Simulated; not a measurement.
# Cl2F2Ti2, r2SCAN: a self-consistent calculation at fixed positions

Program: an electronic-structure code (development build), plane waves with its own PAW datasets. The cell is a known structure type with other elements put in, at an estimated volume. It was generated, and needn't be a real material.

## Input

Lengths are in Å, energies in eV and positions fractional. Keys for the starting density, mixing and convergence are left out.

```yaml
crystal:
  lattice:
    - [4.04263717, 0.0, 0.0]
    - [0.0, 3.34541842, 0.0]
    - [0.0, 0.0, 8.01236977]
  atoms:
    - { symbol: Cl, position: [0.0, 0.0, 0.33] }
    - { symbol: Cl, position: [0.5, 0.5, 0.67] }
    - { symbol: F, position: [0.0, 0.0, 0.95] }
    - { symbol: F, position: [0.5, 0.5, 0.05] }
    - { symbol: Ti, position: [0.0, 0.5, 0.1] }
    - { symbol: Ti, position: [0.5, 0.0, 0.9] }
kpoints:
  mp_grid: { grid: [5, 5, 3], shift: [0.5, 0.0, 0.0] }
magnetization:
  spin_polarized: true
scf:
  occupations: { method: gaussian, width: 0.0407 }
hamiltonian:
  pseudopotentials: { kind: paw }
  xc: r2scan
basis:
  ecutwfc: 500
```

## Result

- Free energy: -8802.5298 eV per cell, -1467.0883 eV per atom (its zero depends on the PAW datasets)
- Energy extrapolated to zero smearing: -8802.5298 eV per cell
- Valence electrons: 52
- k-points at the start of the run: 38 (the crystal's symmetry wasn't imposed)
- Spin: collinear
- Total spin moment of the cell: about 0.0 μB

Electrons near each atom are the smooth valence density's integral over a sphere (radii in Å: Cl 1.28, F 0.96, Ti 1.40). The spheres may overlap, only waves up to 11 Å⁻¹ are summed, and the values aren't ionic charges. The spin moments are the program's own, from other spheres that don't overlap.

| Atom | Electrons | Spin moment, μB |
|---|---|---|
| Cl 1 | 6.25 | 0.01 |
| Cl 2 | 6.25 | -0.01 |
| F 3 | 6.86 | 0.01 |
| F 4 | 6.86 | -0.01 |
| Ti 5 | 11.24 | 1.23 |
| Ti 6 | 11.24 | -1.23 |

Long-wave Fourier components of the smooth valence density, as its integral over the cell times exp(-iG·r), in electrons:

| h k l | d, Å | Re | Im |
|---|---|---|---|
| 0 0 1 | 8.012 | 24.2 | 0.00 |
| 1 0 0 | 4.043 | 0.00 | -0.03 |
| 0 0 2 | 4.006 | 10.0 | 0.00 |
| 1 0 1 | 3.609 | 0.00 | -13.9 |
| 1 0 -1 | 3.609 | 0.00 | 13.8 |
| 0 1 1 | 3.087 | 0.00 | 5.68 |
| 0 1 -1 | 3.087 | 0.00 | -5.68 |
| 1 0 2 | 2.846 | 0.00 | -2.03 |
| 1 0 -2 | 2.846 | 0.00 | 1.89 |
| 0 0 3 | 2.671 | 7.70 | 0.00 |
| 1 1 0 | 2.577 | 2.36 | 0.00 |
| 1 -1 0 | 2.577 | 2.36 | 0.00 |
| 0 1 2 | 2.568 | 0.00 | 22.6 |
| 0 1 -2 | 2.568 | 0.00 | -22.6 |

This state isn't known to be the ground state.
